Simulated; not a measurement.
# TlBiS2, r2SCAN: a self-consistent calculation at fixed positions

Program: an electronic-structure code (development build), plane waves with its own PAW datasets. The cell is strained, with displaced atoms. It was generated, and needn't be a real material.

## Input

Lengths are in Å, energies in eV and positions fractional. Keys for the starting density, mixing and convergence are left out.

```yaml
crystal:
  lattice:
    - [2.073022, 3.433885, -0.044498]
    - [-1.964143, 3.371023, -0.074402]
    - [0.01683, -2.390251, 7.036291]
  atoms:
    - { symbol: Tl, position: [0.491855, 0.50067, 0.493068] }
    - { symbol: Bi, position: [0.017082, 0.012961, 0.009709] }
    - { symbol: S, position: [0.261557, 0.271236, 0.777671] }
    - { symbol: S, position: [0.724512, 0.752794, 0.197887] }
kpoints:
  mp_grid: { grid: [5, 5, 3], shift: [0.5, 0.5, 0.5] }
magnetization:
  spin_polarized: false
scf:
  occupations: { method: methfessel_paxton, width: 0.2338 }
  lower_state_search: "off"
hamiltonian:
  pseudopotentials: { kind: paw }
  xc: r2scan
basis:
  ecutwfc: 500
```

## Result

- Free energy: -25682.7304 eV per cell, -6420.6826 eV per atom (its zero depends on the PAW datasets)
- Energy extrapolated to zero smearing: -25682.7304 eV per cell
- Valence electrons: 40
- k-points at the start of the run: 38
- Spin: not polarised

Electrons near each atom are the smooth valence density's integral over a sphere (radii in Å: Tl 1.40, Bi 1.40, S 1.32). The spheres may overlap, only waves up to 11 Å⁻¹ are summed, and the values aren't ionic charges.

| Atom | Electrons |
|---|---|
| Tl 1 | 11.22 |
| Bi 2 | 12.75 |
| S 3 | 5.32 |
| S 4 | 5.43 |

Long-wave Fourier components of the smooth valence density, as the integral over the cell of the density times exp(-iG·r), in electrons:

| h k l | d, Å | Re | Im |
|---|---|---|---|
| 0 0 1 | 6.993 | 4.18 | -1.04 |
| 0 0 2 | 3.496 | 11.2 | -1.26 |
| 1 0 0 | 3.469 | 0.21 | -1.38 |
| 1 1 -1 | 3.375 | 0.43 | -1.09 |
| 0 1 0 | 3.361 | 0.59 | -0.64 |
| 1 0 -1 | 3.341 | 10.2 | -0.14 |
| 0 1 -1 | 3.284 | 10.2 | 0.36 |
| 1 1 0 | 3.201 | 9.82 | -1.03 |
| 1 0 1 | 2.917 | 19.0 | -0.02 |
| 1 1 -2 | 2.900 | 18.9 | -1.67 |
| 0 1 1 | 2.826 | 18.4 | -0.77 |
| 1 0 -2 | 2.703 | -0.80 | 0.51 |
| 0 1 -2 | 2.693 | -0.96 | 1.27 |
| 1 1 1 | 2.597 | -1.02 | -2.25 |

This state isn't known to be the ground state.
